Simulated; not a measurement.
# Ga4CaBaO8, BLYP: a self-consistent calculation at fixed positions

Program: an electronic-structure code (development build), plane waves with its own PAW datasets. The cell matches entry 2008101 of the Crystallography Open Database, at 1.012 times its volume per atom.

## Input

Lengths are in Å, energies in eV and positions fractional. Keys for the starting density, mixing and convergence are left out.

```yaml
crystal:
  lattice:
    - [0.0, 0.0, 5.181933]
    - [4.143488, -4.622874, 2.590966]
    - [4.143488, 4.622874, -2.590966]
  atoms:
    - { symbol: Ga, position: [0.6284, 0.1244, 0.4588] }
    - { symbol: Ga, position: [0.294, 0.8756, 0.5412] }
    - { symbol: Ga, position: [0.6284, 0.5412, 0.8756] }
    - { symbol: Ga, position: [0.294, 0.4588, 0.1244] }
    - { symbol: Ca, position: [0.9339, 0.5, 0.5] }
    - { symbol: Ba, position: [0.0, 0.0, 0.0] }
    - { symbol: O, position: [0.2746, 0.1245, 0.4633] }
    - { symbol: O, position: [0.9358, 0.8755, 0.5367] }
    - { symbol: O, position: [0.2746, 0.5367, 0.8755] }
    - { symbol: O, position: [0.9358, 0.4633, 0.1245] }
    - { symbol: O, position: [0.4086, 0.6704, 0.3296] }
    - { symbol: O, position: [0.7494, 0.3296, 0.6704] }
    - { symbol: O, position: [0.581, 0.1872, 0.1872] }
    - { symbol: O, position: [0.581, 0.8128, 0.8128] }
kpoints:
  mp_grid: { grid: [4, 3, 3], shift: [0.5, 0.5, 0.5] }
magnetization:
  spin_polarized: false
scf:
  occupations: { method: fermi_dirac }
  lower_state_search: "off"
hamiltonian:
  pseudopotentials: { kind: paw }
  xc: blyp
basis:
  ecutwfc: 420
```

## Result

- Free energy: -27529.2444 eV per cell, -1966.3746 eV per atom (its zero depends on the PAW datasets)
- Energy extrapolated to zero smearing: -27529.2444 eV per cell
- Valence electrons: 120
- k-points at the start of the run: 12
- Spin: not polarised

Electrons near each atom are the smooth valence density's integral over a sphere (radii in Å: Ga 1.40, Ca 1.40, Ba 1.40, O 0.95). The spheres may overlap, only waves up to 11 Å⁻¹ are summed, and the values aren't ionic charges.

| Atom | Electrons |
|---|---|
| Ga 1 | 13.39 |
| Ga 2 | 13.39 |
| Ga 3 | 13.39 |
| Ga 4 | 13.39 |
| Ca 5 | 8.45 |
| Ba 6 | 7.36 |
| O 7 | 5.76 |
| O 8 | 5.76 |
| O 9 | 5.76 |
| O 10 | 5.76 |
| O 11 | 5.78 |
| O 12 | 5.78 |
| O 13 | 5.72 |
| O 14 | 5.72 |

Long-wave Fourier components of the smooth valence density, as its integral over the cell times exp(-iG·r), in electrons:

| h k l | d, Å | Re | Im |
|---|---|---|---|
| 0 0 1 | 6.171 | -11.0 | 0.00 |
| 0 1 0 | 6.171 | -11.0 | 0.00 |
| 0 1 -1 | 4.623 | -14.7 | 0.00 |
| 1 0 0 | 4.520 | -13.6 | -0.79 |
| 1 1 -1 | 4.520 | -13.6 | -0.79 |
| 1 0 -1 | 4.394 | 10.9 | 0.13 |
| 1 1 0 | 4.394 | 10.9 | 0.13 |
| 0 1 1 | 4.144 | -38.2 | 0.00 |
| 1 0 1 | 3.185 | -11.8 | -1.07 |
| 1 2 -1 | 3.185 | -11.8 | -1.07 |
| 1 -1 0 | 3.185 | -11.8 | -1.07 |
| 1 1 -2 | 3.185 | -11.8 | -1.07 |
| 0 0 2 | 3.086 | 22.0 | 0.00 |
| 0 2 0 | 3.086 | 22.0 | 0.00 |

This state isn't known to be the ground state.
